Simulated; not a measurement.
# Mg12Tm, a composed functional: a self-consistent calculation at fixed positions

Program: an electronic-structure code (development build), plane waves with its own PAW datasets. The cell is a slab in vacuum. It was generated, and needn't be a real material.

## Input

Lengths are in Å, energies in eV and positions fractional. Keys for the starting density, mixing and convergence are left out.

```yaml
crystal:
  lattice:
    - [5.890946, 0.0, 0.0]
    - [-2.80303, -7.342201, 0.0]
    - [0.0, 0.0, 15.153434]
  atoms:
    - { symbol: Mg, position: [0.642471, 0.459221, 0.163841] }
    - { symbol: Mg, position: [0.88959, 0.944457, 0.381897] }
    - { symbol: Mg, position: [0.128669, 0.495028, 0.140011] }
    - { symbol: Mg, position: [0.364102, 0.936073, 0.381038] }
    - { symbol: Tm, position: [0.099005, 0.025553, 0.15265] }
    - { symbol: Mg, position: [0.285192, 0.337617, 0.330605] }
    - { symbol: Mg, position: [0.803084, 0.296573, 0.420746] }
    - { symbol: Mg, position: [0.529732, 0.597384, 0.426765] }
    - { symbol: Mg, position: [0.926153, 0.578183, 0.31508] }
    - { symbol: Mg, position: [0.537983, 0.749514, 0.017101] }
    - { symbol: Mg, position: [0.509709, 0.752389, 0.224959] }
    - { symbol: Mg, position: [0.736641, 0.202786, 0.251975] }
    - { symbol: Mg, position: [0.713602, 0.212357, 0.030392] }
kpoints:
  mp_grid: { grid: [3, 3, 1], shift: [0.5, 0.5, 0.0] }
magnetization:
  spin_polarized: false
scf:
  occupations: { method: fermi_dirac, width: 0.0315 }
  lower_state_search: "off"
hamiltonian:
  pseudopotentials: { kind: paw }
  xc: { exchange: { rpw86: 0.38, rpbe: 0.62 }, correlation: vwn5 }
basis:
  ecutwfc: 420
```

## Result

- Free energy: -36321.9617 eV per cell, -2793.9971 eV per atom (its zero depends on the PAW datasets)
- Energy extrapolated to zero smearing: -36321.9039 eV per cell
- Valence electrons: 143
- k-points at the start of the run: 5
- Spin: not polarised

Electrons near each atom are the smooth valence density's integral over a sphere (radii in Å: Mg 1.40, Tm 1.40). The spheres may overlap, only waves up to 11 Å⁻¹ are summed, and the values aren't ionic charges.

| Atom | Electrons |
|---|---|
| Mg 1 | 9.03 |
| Mg 2 | 8.93 |
| Mg 3 | 8.94 |
| Mg 4 | 8.87 |
| Tm 5 | 20.79 |
| Mg 6 | 8.93 |
| Mg 7 | 8.94 |
| Mg 8 | 8.92 |
| Mg 9 | 8.98 |
| Mg 10 | 8.74 |
| Mg 11 | 8.92 |
| Mg 12 | 9.03 |
| Mg 13 | 8.77 |

Long-wave Fourier components of the smooth valence density, as its integral over the cell times exp(-iG·r), in electrons:

| h k l | d, Å | Re | Im |
|---|---|---|---|
| 0 0 1 | 15.153 | 4.54 | -96.7 |
| 0 0 2 | 7.577 | -13.1 | 2.94 |
| 0 1 0 | 7.342 | 1.66 | -5.68 |
| 0 1 1 | 6.607 | -0.01 | -2.03 |
| 0 1 -1 | 6.607 | 11.1 | -0.54 |
| 1 0 0 | 5.503 | -1.94 | 13.0 |
| 1 -1 0 | 5.430 | 3.65 | 7.52 |
| 0 1 2 | 5.273 | -2.16 | -1.23 |
| 0 1 -2 | 5.273 | 5.07 | 7.26 |
| 1 0 1 | 5.173 | 3.57 | -8.33 |
| 1 0 -1 | 5.173 | -1.88 | 3.97 |
| 1 -1 1 | 5.112 | -0.31 | -2.37 |
| 1 -1 -1 | 5.112 | 0.81 | 8.96 |
| 0 0 3 | 5.051 | 1.71 | -28.0 |

This state isn't known to be the ground state.
